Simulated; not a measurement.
# Ti2Si2O8, PBE: a self-consistent calculation at fixed positions

Program: an electronic-structure code (development build), plane waves with its own PAW datasets. The cell is a known structure type with other elements put in, then strained and with its atoms displaced. It was generated, and needn't be a real material.

## Input

Lengths are in Å, energies in eV and positions fractional. Keys for the starting density, mixing and convergence are left out.

```yaml
crystal:
  lattice:
    - [-3.3047, 3.287998, 2.966798]
    - [3.234324, -3.249313, 2.843036]
    - [3.344274, 3.288886, -2.922898]
  atoms:
    - { symbol: Ti, position: [0.865804, 0.104794, 0.726726] }
    - { symbol: Ti, position: [0.11895, 0.876019, 0.275385] }
    - { symbol: Si, position: [0.616086, 0.360434, 0.229309] }
    - { symbol: Si, position: [0.404669, 0.659048, 0.766431] }
    - { symbol: O, position: [0.291595, 0.202596, 0.085611] }
    - { symbol: O, position: [0.169666, 0.607883, 0.909194] }
    - { symbol: O, position: [0.650898, 0.189606, 0.428614] }
    - { symbol: O, position: [0.206162, 0.279432, 0.559749] }
    - { symbol: O, position: [0.738337, 0.805785, 0.925977] }
    - { symbol: O, position: [0.777562, 0.714606, 0.429273] }
    - { symbol: O, position: [0.398753, 0.811846, 0.575473] }
    - { symbol: O, position: [0.809841, 0.364236, 0.044342] }
kpoints:
  mp_grid: { grid: [4, 4, 4], shift: [0.0, 0.0, 0.0] }
magnetization:
  spin_polarized: false
scf:
  occupations: { method: fermi_dirac, width: 0.0217 }
  lower_state_search: "off"
hamiltonian:
  pseudopotentials: { kind: paw }
  xc: pbe
basis:
  ecutwfc: 420
```

## Result

- Free energy: -10820.5251 eV per cell, -901.7104 eV per atom (its zero depends on the PAW datasets)
- Energy extrapolated to zero smearing: -10820.5251 eV per cell
- Valence electrons: 80
- k-points at the start of the run: 36
- Spin: not polarised

Electrons near each atom are the smooth valence density's integral over a sphere (radii in Å: Ti 1.40, Si 1.40, O 0.95). The spheres may overlap, only waves up to 11 Å⁻¹ are summed, and the values aren't ionic charges.

| Atom | Electrons |
|---|---|
| Ti 1 | 11.09 |
| Ti 2 | 10.75 |
| Si 3 | 8.41 |
| Si 4 | 8.35 |
| O 5 | 5.96 |
| O 6 | 5.75 |
| O 7 | 5.80 |
| O 8 | 5.79 |
| O 9 | 5.93 |
| O 10 | 5.88 |
| O 11 | 5.94 |
| O 12 | 5.77 |

Long-wave Fourier components of the smooth valence density, as its integral over the cell times exp(-iG·r), in electrons:

| h k l | d, Å | Re | Im |
|---|---|---|---|
| 0 0 1 | 4.679 | -2.65 | 0.89 |
| 1 -1 0 | 4.622 | 0.29 | 1.41 |
| 1 0 -1 | 4.407 | 8.61 | -0.06 |
| 1 0 0 | 4.383 | 7.10 | 2.53 |
| 0 1 -1 | 4.324 | -8.16 | -0.74 |
| 0 1 0 | 4.302 | 8.58 | 0.07 |
| 1 -1 -1 | 3.288 | 23.0 | -0.57 |
| 1 -1 1 | 3.288 | -24.9 | -3.15 |
| 1 1 -1 | 2.904 | -1.02 | 1.84 |
| 1 0 -2 | 2.651 | 0.86 | -0.50 |
| 2 -1 -1 | 2.643 | -1.15 | 1.61 |
| 2 -1 0 | 2.638 | -1.24 | -1.45 |
| 1 0 1 | 2.635 | 0.45 | 0.30 |
| 0 1 -2 | 2.633 | 3.30 | -0.61 |

This state isn't known to be the ground state.
